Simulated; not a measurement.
# Nb4Ni4Ge4, r2SCAN: a self-consistent calculation at fixed positions

Program: an electronic-structure code (development build), plane waves with its own PAW datasets. The cell is strained, with displaced atoms. It was generated, and needn't be a real material.

## Input

Lengths are in Å, energies in eV and positions fractional. Keys for the starting density, mixing and convergence are left out.

```yaml
crystal:
  lattice:
    - [6.427003, -0.004316, 0.006698]
    - [-0.002577, 3.799177, 0.057555]
    - [0.00766, 0.110223, 6.954191]
  atoms:
    - { symbol: Nb, position: [0.02122, 0.24782, 0.68822] }
    - { symbol: Nb, position: [0.487594, 0.705134, 0.209824] }
    - { symbol: Nb, position: [0.524995, 0.177682, 0.814074] }
    - { symbol: Nb, position: [0.014887, 0.726336, 0.33975] }
    - { symbol: Ni, position: [0.151949, 0.339336, 0.043682] }
    - { symbol: Ni, position: [0.355846, 0.778953, 0.556375] }
    - { symbol: Ni, position: [0.663669, 0.252082, 0.399831] }
    - { symbol: Ni, position: [0.847966, 0.678042, 0.950365] }
    - { symbol: Ge, position: [0.285312, 0.269584, 0.383672] }
    - { symbol: Ge, position: [0.203777, 0.736025, 0.875096] }
    - { symbol: Ge, position: [0.758274, 0.318785, 0.127728] }
    - { symbol: Ge, position: [0.704328, 0.679768, 0.656533] }
kpoints:
  mp_grid: { grid: [3, 5, 3], shift: [0.0, 0.5, 0.0] }
magnetization:
  spin_polarized: false
scf:
  occupations: { method: fermi_dirac, width: 0.0251 }
  lower_state_search: "off"
hamiltonian:
  pseudopotentials: { kind: paw }
  xc: r2scan
basis:
  ecutwfc: 500
```

## Result

- Free energy: -58847.0055 eV per cell, -4903.9171 eV per atom (its zero depends on the PAW datasets)
- Energy extrapolated to zero smearing: -58846.9989 eV per cell
- Valence electrons: 180
- k-points at the start of the run: 23
- Spin: not polarised

Electrons near each atom are the smooth valence density's integral over a sphere (radii in Å: Nb 1.40, Ni 1.38, Ge 1.40). The spheres may overlap, only waves up to 11 Å⁻¹ are summed, and the values aren't ionic charges.

| Atom | Electrons |
|---|---|
| Nb 1 | 11.40 |
| Nb 2 | 11.53 |
| Nb 3 | 11.43 |
| Nb 4 | 11.30 |
| Ni 5 | 18.43 |
| Ni 6 | 18.28 |
| Ni 7 | 18.37 |
| Ni 8 | 18.60 |
| Ge 9 | 13.82 |
| Ge 10 | 14.08 |
| Ge 11 | 14.50 |
| Ge 12 | 13.64 |

Long-wave Fourier components of the smooth valence density, as the integral over the cell of the density times exp(-iG·r), in electrons:

| h k l | d, Å | Re | Im |
|---|---|---|---|
| 0 0 1 | 6.952 | 1.13 | -1.17 |
| 1 0 0 | 6.427 | -1.70 | -0.16 |
| 1 0 1 | 4.724 | 27.6 | 8.50 |
| 1 0 -1 | 4.714 | 22.5 | 0.51 |
| 0 1 0 | 3.798 | -23.5 | 0.99 |
| 0 0 2 | 3.476 | 15.3 | 9.56 |
| 0 1 1 | 3.377 | -37.1 | 7.31 |
| 0 1 -1 | 3.290 | 8.05 | -6.78 |
| 1 -1 0 | 3.272 | -15.2 | -7.28 |
| 1 1 0 | 3.268 | -6.13 | -6.10 |
| 2 0 0 | 3.213 | -27.2 | -8.90 |
| 1 0 2 | 3.060 | 14.1 | -7.71 |
| 1 0 -2 | 3.055 | 2.89 | -11.3 |
| 1 -1 -1 | 2.990 | 6.03 | -3.19 |

This state isn't known to be the ground state. Spin polarisation was switched off, and a magnetic state may lie much lower.
